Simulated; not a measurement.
# CsF, a composed functional: a self-consistent calculation at fixed positions

Program: an electronic-structure code (development build), plane waves with its own PAW datasets. The cell is a known structure type with other elements put in, at an estimated volume. It was generated, and needn't be a real material.

## Input

Lengths are in Å, energies in eV and positions fractional. Keys for the starting density, mixing and convergence are left out.

```yaml
crystal:
  lattice:
    - [0.0, 2.89061, 2.89061]
    - [2.89061, 0.0, 2.89061]
    - [2.89061, 2.89061, 0.0]
  atoms:
    - { symbol: Cs, position: [0.0, 0.0, 0.0] }
    - { symbol: F, position: [0.5, 0.5, 0.5] }
kpoints:
  mp_grid: { grid: [5, 5, 5], shift: [0.0, 0.0, 0.0] }
magnetization:
  spin_polarized: false
scf:
  occupations: { method: gaussian, width: 0.0213 }
  lower_state_search: "off"
hamiltonian:
  pseudopotentials: { kind: paw }
  xc: { exchange: rpw86, correlation: lyp }
basis:
  ecutwfc: 420
```

## Result

- Free energy: -6539.8810 eV per cell, -3269.9405 eV per atom (its zero depends on the PAW datasets)
- Energy extrapolated to zero smearing: -6539.8810 eV per cell
- Valence electrons: 16
- k-points at the start of the run: 10
- Spin: not polarised

Electrons near each atom are the smooth valence density's integral over a sphere (radii in Å: Cs 1.40, F 0.96). The spheres may overlap, only waves up to 11 Å⁻¹ are summed, and the values aren't ionic charges.

| Atom | Electrons |
|---|---|
| Cs 1 | 6.70 |
| F 2 | 6.69 |

Long-wave Fourier components of the smooth valence density, as its integral over the cell times exp(-iG·r), in electrons:

| h k l | d, Å | Re | Im |
|---|---|---|---|
| 1 1 1 | 3.338 | -2.24 | 0.00 |
| 0 0 1 | 3.338 | -2.24 | 0.00 |
| 0 1 0 | 3.338 | -2.24 | 0.00 |
| 1 0 0 | 3.338 | -2.24 | 0.00 |
| 0 1 1 | 2.891 | 8.27 | 0.00 |
| 1 0 1 | 2.891 | 8.27 | 0.00 |
| 1 1 0 | 2.891 | 8.27 | 0.00 |
| 1 1 2 | 2.044 | 4.79 | 0.00 |
| 1 2 1 | 2.044 | 4.79 | 0.00 |
| 1 -1 0 | 2.044 | 4.79 | 0.00 |
| 2 1 1 | 2.044 | 4.79 | 0.00 |
| 0 1 -1 | 2.044 | 4.79 | 0.00 |
| 1 0 -1 | 2.044 | 4.79 | 0.00 |
| 1 2 2 | 1.743 | -3.29 | 0.00 |

This state isn't known to be the ground state.
